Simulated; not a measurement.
# Sn4La2Ni7Pb2S2, PBE: a self-consistent calculation at fixed positions

Program: an electronic-structure code (development build), plane waves with its own PAW datasets. The cell is a stack of two films. It was generated, and needn't be a real material.

## Input

Lengths are in Å, energies in eV and positions fractional. Keys for the starting density, mixing and convergence are left out.

```yaml
crystal:
  lattice:
    - [5.550518, 0.113337, 0.012758]
    - [2.046492, -4.633582, -0.030548]
    - [0.029563, 0.105955, 13.73009]
  atoms:
    - { symbol: Sn, position: [0.515239, 0.052781, 0.141626] }
    - { symbol: Sn, position: [0.803933, 0.912059, 0.44521] }
    - { symbol: Sn, position: [0.079461, 0.251365, 0.212962] }
    - { symbol: Sn, position: [0.381244, 0.125662, 0.517453] }
    - { symbol: La, position: [0.14104, 0.736545, 0.035629] }
    - { symbol: La, position: [0.433172, 0.576192, 0.327522] }
    - { symbol: Ni, position: [0.898351, 0.85129, 0.259232] }
    - { symbol: Ni, position: [0.198232, 0.705968, 0.547008] }
    - { symbol: Ni, position: [0.719412, 0.4408, 0.12001] }
    - { symbol: Ni, position: [0.027749, 0.291026, 0.397002] }
    - { symbol: Pb, position: [0.893731, 0.121845, 0.865784] }
    - { symbol: Pb, position: [0.561567, 0.786675, 0.684093] }
    - { symbol: Ni, position: [0.065369, 0.763646, 0.684163] }
    - { symbol: Ni, position: [0.558433, 0.313465, 0.681034] }
    - { symbol: Ni, position: [0.062072, 0.290071, 0.67756] }
    - { symbol: S, position: [0.253102, 0.445223, 0.820546] }
    - { symbol: S, position: [0.553703, 0.800544, 0.916304] }
kpoints:
  mp_grid: { grid: [4, 4, 2], shift: [0.5, 0.0, 0.5] }
magnetization:
  spin_polarized: false
scf:
  occupations: { method: fermi_dirac }
  lower_state_search: "off"
hamiltonian:
  pseudopotentials: { kind: paw }
  xc: pbe
basis:
  ecutwfc: 420
```

## Result

- Free energy: -103091.0460 eV per cell, -6064.1792 eV per atom (its zero depends on the PAW datasets)
- Energy extrapolated to zero smearing: -103090.8148 eV per cell
- Valence electrons: 244
- k-points at the start of the run: 16
- Spin: not polarised

Electrons near each atom are the smooth valence density's integral over a sphere (radii in Å: Sn 1.40, La 1.40, Ni 1.38, Pb 1.40, S 1.32). The spheres may overlap, only waves up to 11 Å⁻¹ are summed, and the values aren't ionic charges.

| Atom | Electrons |
|---|---|
| Sn 1 | 12.48 |
| Sn 2 | 12.54 |
| Sn 3 | 12.69 |
| Sn 4 | 12.63 |
| La 5 | 8.19 |
| La 6 | 8.19 |
| Ni 7 | 17.55 |
| Ni 8 | 17.90 |
| Ni 9 | 17.59 |
| Ni 10 | 17.50 |
| Pb 11 | 11.91 |
| Pb 12 | 12.16 |
| Ni 13 | 17.92 |
| Ni 14 | 17.59 |
| Ni 15 | 17.43 |
| S 16 | 5.23 |
| S 17 | 5.14 |

Long-wave Fourier components of the smooth valence density, as its integral over the cell times exp(-iG·r), in electrons:

| h k l | d, Å | Re | Im |
|---|---|---|---|
| 0 0 1 | 13.729 | -39.9 | 5.14 |
| 0 0 2 | 6.864 | -29.3 | -44.3 |
| 1 0 0 | 5.123 | 31.9 | -1.56 |
| 1 0 1 | 4.816 | 6.43 | 16.8 |
| 1 0 -1 | 4.784 | -33.5 | 34.6 |
| 0 1 0 | 4.674 | 5.14 | -8.08 |
| 0 0 3 | 4.576 | 11.0 | -11.6 |
| 0 1 -1 | 4.445 | -1.03 | 1.91 |
| 0 1 1 | 4.404 | -7.29 | -9.84 |
| 1 1 0 | 4.398 | 7.67 | 10.9 |
| 1 1 -1 | 4.195 | 19.5 | -31.0 |
| 1 1 1 | 4.182 | -2.68 | -0.66 |
| 1 0 2 | 4.126 | -20.4 | 4.95 |
| 1 0 -2 | 4.086 | -7.25 | -34.7 |

This state isn't known to be the ground state.
